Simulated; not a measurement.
# Rh5Sr2B4, PBE: a self-consistent calculation at fixed positions

Program: an electronic-structure code (development build), plane waves with its own PAW datasets. The cell is a slab in vacuum. It was generated, and needn't be a real material.

## Input

Lengths are in Å, energies in eV and positions fractional. Keys for the starting density, mixing and convergence are left out.

```yaml
crystal:
  lattice:
    - [5.601159, 0.0, 0.0]
    - [-2.715191, -5.107459, 0.0]
    - [0.0, 0.0, 14.159452]
  atoms:
    - { symbol: Rh, position: [0.968062, 0.538721, 0.154279] }
    - { symbol: Rh, position: [0.433638, 0.486419, 0.16287] }
    - { symbol: Rh, position: [0.433657, 0.5228, 0.375327] }
    - { symbol: Rh, position: [0.973929, 0.530058, 0.367053] }
    - { symbol: Rh, position: [0.932664, 0.990269, 0.366825] }
    - { symbol: Sr, position: [0.948663, 0.952064, 0.060837] }
    - { symbol: Sr, position: [0.418214, 0.982113, 0.256211] }
    - { symbol: B, position: [0.276975, 0.682272, 0.054185] }
    - { symbol: B, position: [0.658209, 0.362633, 0.061594] }
    - { symbol: B, position: [0.132627, 0.362488, 0.259724] }
    - { symbol: B, position: [0.777913, 0.699557, 0.256181] }
kpoints:
  mp_grid: { grid: [4, 4, 1], shift: [0.0, 0.0, 0.0] }
magnetization:
  spin_polarized: false
scf:
  occupations: { method: fermi_dirac }
  lower_state_search: "off"
hamiltonian:
  pseudopotentials: { kind: paw }
  xc: pbe
basis:
  ecutwfc: 420
```

## Result

- Free energy: -39722.7962 eV per cell, -3611.1633 eV per atom (its zero depends on the PAW datasets)
- Energy extrapolated to zero smearing: -39722.6640 eV per cell
- Valence electrons: 117
- k-points at the start of the run: 10
- Spin: not polarised

Electrons near each atom are the smooth valence density's integral over a sphere (radii in Å: Rh 1.40, Sr 1.40, B 1.15). The spheres may overlap, only waves up to 11 Å⁻¹ are summed, and the values aren't ionic charges.

| Atom | Electrons |
|---|---|
| Rh 1 | 16.65 |
| Rh 2 | 16.52 |
| Rh 3 | 16.09 |
| Rh 4 | 16.13 |
| Rh 5 | 16.08 |
| Sr 6 | 8.04 |
| Sr 7 | 8.10 |
| B 8 | 2.42 |
| B 9 | 2.49 |
| B 10 | 2.87 |
| B 11 | 2.73 |

Long-wave Fourier components of the smooth valence density, as its integral over the cell times exp(-iG·r), in electrons:

| h k l | d, Å | Re | Im |
|---|---|---|---|
| 0 0 1 | 14.159 | -2.50 | -85.3 |
| 0 0 2 | 7.080 | -19.5 | 10.0 |
| 0 1 0 | 5.107 | -32.7 | 11.6 |
| 1 0 0 | 4.946 | 15.5 | -1.69 |
| 1 -1 0 | 4.877 | 12.6 | 3.74 |
| 0 1 1 | 4.804 | 6.24 | 26.0 |
| 0 1 -1 | 4.804 | -9.43 | -26.4 |
| 0 0 3 | 4.720 | 11.3 | -29.6 |
| 1 0 1 | 4.669 | -5.64 | -9.70 |
| 1 0 -1 | 4.669 | -0.33 | 7.79 |
| 1 -1 1 | 4.611 | -2.04 | -13.7 |
| 1 -1 -1 | 4.611 | -6.73 | -0.12 |
| 0 1 2 | 4.142 | 7.11 | 7.89 |
| 0 1 -2 | 4.142 | 10.7 | -8.70 |

This state isn't known to be the ground state.
